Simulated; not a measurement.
# VK3F4, PBE: a self-consistent calculation at fixed positions

Program: an electronic-structure code (development build), plane waves with its own PAW datasets. The cell is a known structure type with other elements put in, then strained and with its atoms displaced. It was generated, and needn't be a real material.

## Input

Lengths are in Å, energies in eV and positions fractional. Keys for the starting density, mixing and convergence are left out.

```yaml
crystal:
  lattice:
    - [-3.07137, 3.066788, 4.197539]
    - [3.07306, -3.062274, 4.195474]
    - [3.071985, 3.062889, -4.194238]
  atoms:
    - { symbol: V, position: [0.001203, 0.999629, 0.997394] }
    - { symbol: K, position: [0.744738, 0.241727, 0.491844] }
    - { symbol: K, position: [0.262312, 0.762367, 0.526889] }
    - { symbol: F, position: [0.2555, 0.260886, 0.346536] }
    - { symbol: F, position: [0.741041, 0.085502, 0.999424] }
    - { symbol: F, position: [0.926403, 0.920877, 0.659923] }
    - { symbol: F, position: [0.080408, 0.732677, 0.002769] }
    - { symbol: K, position: [0.511553, 0.485466, 0.009317] }
kpoints:
  mp_grid: { grid: [4, 4, 4], shift: [0.5, 0.5, 0.5] }
magnetization:
  spin_polarized: true
  magnetic_field: 12.41
scf:
  occupations: { method: fermi_dirac }
hamiltonian:
  pseudopotentials: { kind: paw }
  xc: pbe
basis:
  ecutwfc: 420
```

## Result

- Free energy: -10760.9354 eV per cell, -1345.1169 eV per atom (its zero depends on the PAW datasets)
- Energy extrapolated to zero smearing: -10760.8794 eV per cell
- Valence electrons: 68
- k-points at the start of the run: 32
- Spin: collinear
- Total spin moment of the cell: about 1.9 μB

Electrons near each atom are the smooth valence density's integral over a sphere (radii in Å: V 1.40, K 1.40, F 0.96). The spheres may overlap, only waves up to 11 Å⁻¹ are summed, and the values aren't ionic charges. The spin moments are the program's own, from other spheres that don't overlap.

| Atom | Electrons | Spin moment, μB |
|---|---|---|
| V 1 | 15.58 | 1.12 |
| K 2 | 7.87 | 0.00 |
| K 3 | 7.88 | 0.00 |
| F 4 | 6.83 | 0.03 |
| F 5 | 6.84 | 0.03 |
| F 6 | 6.85 | 0.03 |
| F 7 | 6.80 | 0.03 |
| K 8 | 7.85 | 0.00 |

Long-wave Fourier components of the smooth valence density, as its integral over the cell times exp(-iG·r), in electrons:

| h k l | d, Å | Re | Im |
|---|---|---|---|
| 0 1 0 | 4.959 | 14.7 | -0.84 |
| 1 0 -1 | 4.957 | 13.1 | 0.29 |
| 1 0 0 | 4.953 | 13.8 | 0.16 |
| 0 1 -1 | 4.947 | 14.3 | -1.18 |
| 0 0 1 | 4.340 | 9.42 | 0.60 |
| 1 -1 0 | 4.339 | 9.01 | -0.97 |
| 1 1 -1 | 4.197 | 14.0 | 0.06 |
| 1 -1 -1 | 3.072 | 11.2 | -0.38 |
| 1 -1 1 | 3.065 | 11.5 | -1.54 |
| 1 1 0 | 3.018 | 25.8 | 14.7 |
| 2 0 -1 | 3.017 | 25.7 | -15.7 |
| 0 2 -1 | 3.016 | 25.4 | -14.6 |
| 1 1 -2 | 3.015 | 24.9 | 17.1 |
| 0 1 1 | 2.611 | -2.82 | 8.19 |

This state isn't known to be the ground state.
